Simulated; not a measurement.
# YbTi5, PBE: a self-consistent calculation at fixed positions

Program: an electronic-structure code (development build), plane waves with its own PAW datasets. The cell is a known structure type with other elements put in, at an estimated volume. It was generated, and needn't be a real material.

## Input

Lengths are in Å, energies in eV and positions fractional. Keys for the starting density, mixing and convergence are left out.

```yaml
crystal:
  lattice:
    - [5.17744134, 0.0, 0.0]
    - [-2.58872067, 4.48379877, 0.0]
    - [0.0, 0.0, 4.26840932]
  atoms:
    - { symbol: Yb, position: [0.0, 0.0, 0.0], spin: 1.0 }
    - { symbol: Ti, position: [0.5, 0.0, 0.5], spin: 1.0 }
    - { symbol: Ti, position: [0.5, 0.5, 0.5], spin: 1.0 }
    - { symbol: Ti, position: [0.0, 0.5, 0.5], spin: 1.0 }
    - { symbol: Ti, position: [0.3333, 0.6667, 0.0], spin: 1.0 }
    - { symbol: Ti, position: [0.6666, 0.3333, 0.0], spin: 1.0 }
kpoints:
  mp_grid: { grid: [4, 4, 4], shift: [0.0, 0.0, 0.0] }
magnetization:
  spin_polarized: true
scf:
  occupations: { method: cold, width: 0.0872 }
hamiltonian:
  pseudopotentials: { kind: paw }
  xc: pbe
basis:
  ecutwfc: 420
```

## Result

- Free energy: -26289.5308 eV per cell, -4381.5885 eV per atom (its zero depends on the PAW datasets)
- Energy extrapolated to zero smearing: -26289.5359 eV per cell
- Valence electrons: 84
- k-points at the start of the run: 21
- Spin: collinear
- Total spin moment of the cell: about 0.7 μB

Electrons near each atom are the smooth valence density's integral over a sphere (radii in Å: Yb 1.40, Ti 1.40). The spheres may overlap, only waves up to 11 Å⁻¹ are summed, and the values aren't ionic charges. The spin moments are the program's own, from other spheres that don't overlap.

| Atom | Electrons | Spin moment, μB |
|---|---|---|
| Yb 1 | 22.21 | -0.01 |
| Ti 2 | 11.41 | 0.10 |
| Ti 3 | 11.41 | 0.10 |
| Ti 4 | 11.41 | 0.10 |
| Ti 5 | 11.37 | 0.07 |
| Ti 6 | 11.37 | 0.07 |

Long-wave Fourier components of the smooth valence density, as its integral over the cell times exp(-iG·r), in electrons:

| h k l | d, Å | Re | Im |
|---|---|---|---|
| 0 1 0 | 4.484 | 0.94 | 0.00 |
| 1 0 0 | 4.484 | 0.94 | 0.00 |
| 1 -1 0 | 4.484 | 0.94 | 0.00 |
| 0 0 1 | 4.268 | 10.3 | 0.00 |
| 0 1 1 | 3.092 | 16.8 | 0.00 |
| 0 1 -1 | 3.092 | 16.8 | 0.00 |
| 1 0 1 | 3.092 | 16.8 | 0.00 |
| 1 0 -1 | 3.092 | 16.8 | 0.00 |
| 1 -1 1 | 3.092 | 16.8 | 0.00 |
| 1 -1 -1 | 3.092 | 16.8 | 0.00 |
| 1 1 0 | 2.589 | 21.4 | 0.00 |
| 1 -2 0 | 2.589 | 21.4 | 0.00 |
| 2 -1 0 | 2.589 | 21.4 | 0.01 |
| 0 2 0 | 2.242 | 24.3 | 0.00 |

This state isn't known to be the ground state.
